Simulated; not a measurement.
# Rh2P, BLYP: a self-consistent calculation at fixed positions

Program: an electronic-structure code (development build), plane waves with its own PAW datasets. The cell matches entry 1539071 of the Crystallography Open Database, at 1.030 times its volume per atom.

## Input

Lengths are in Å, energies in eV and positions fractional. Keys for the starting density, mixing and convergence are left out.

```yaml
crystal:
  lattice:
    - [0.0, 2.776216, 2.776216]
    - [2.776216, 0.0, 2.776216]
    - [2.776216, 2.776216, 0.0]
  atoms:
    - { symbol: Rh, position: [0.25, 0.25, 0.25] }
    - { symbol: Rh, position: [0.75, 0.75, 0.75] }
    - { symbol: P, position: [0.0, 0.0, 0.0] }
kpoints:
  mp_grid: { grid: [6, 6, 6], shift: [0.0, 0.0, 0.0] }
magnetization:
  spin_polarized: false
scf:
  occupations: { method: fermi_dirac }
  lower_state_search: "off"
hamiltonian:
  pseudopotentials: { kind: paw }
  xc: blyp
basis:
  ecutwfc: 420
```

## Result

- Free energy: -13595.8010 eV per cell, -4531.9337 eV per atom (its zero depends on the PAW datasets)
- Energy extrapolated to zero smearing: -13595.7826 eV per cell
- Valence electrons: 39
- k-points at the start of the run: 16
- Spin: not polarised

Electrons near each atom are the smooth valence density's integral over a sphere (radii in Å: Rh 1.40, P 1.39). The spheres may overlap, only waves up to 11 Å⁻¹ are summed, and the values aren't ionic charges.

| Atom | Electrons |
|---|---|
| Rh 1 | 16.58 |
| Rh 2 | 16.58 |
| P 3 | 5.38 |

Long-wave Fourier components of the smooth valence density, as its integral over the cell times exp(-iG·r), in electrons:

| h k l | d, Å | Re | Im |
|---|---|---|---|
| 0 0 1 | 3.206 | 2.00 | 0.00 |
| 0 1 0 | 3.206 | 2.00 | 0.00 |
| 1 0 0 | 3.206 | 2.00 | 0.00 |
| 1 1 1 | 3.206 | 2.00 | 0.00 |
| 0 1 1 | 2.776 | -18.5 | 0.00 |
| 1 0 1 | 2.776 | -18.5 | 0.00 |
| 1 1 0 | 2.776 | -18.5 | 0.00 |
| 0 1 -1 | 1.963 | 13.3 | 0.00 |
| 1 0 -1 | 1.963 | 13.3 | 0.00 |
| 1 1 2 | 1.963 | 13.3 | 0.00 |
| 1 -1 0 | 1.963 | 13.3 | 0.00 |
| 1 2 1 | 1.963 | 13.3 | 0.00 |
| 2 1 1 | 1.963 | 13.3 | 0.00 |
| 0 1 2 | 1.674 | -0.14 | 0.00 |

This state isn't known to be the ground state.
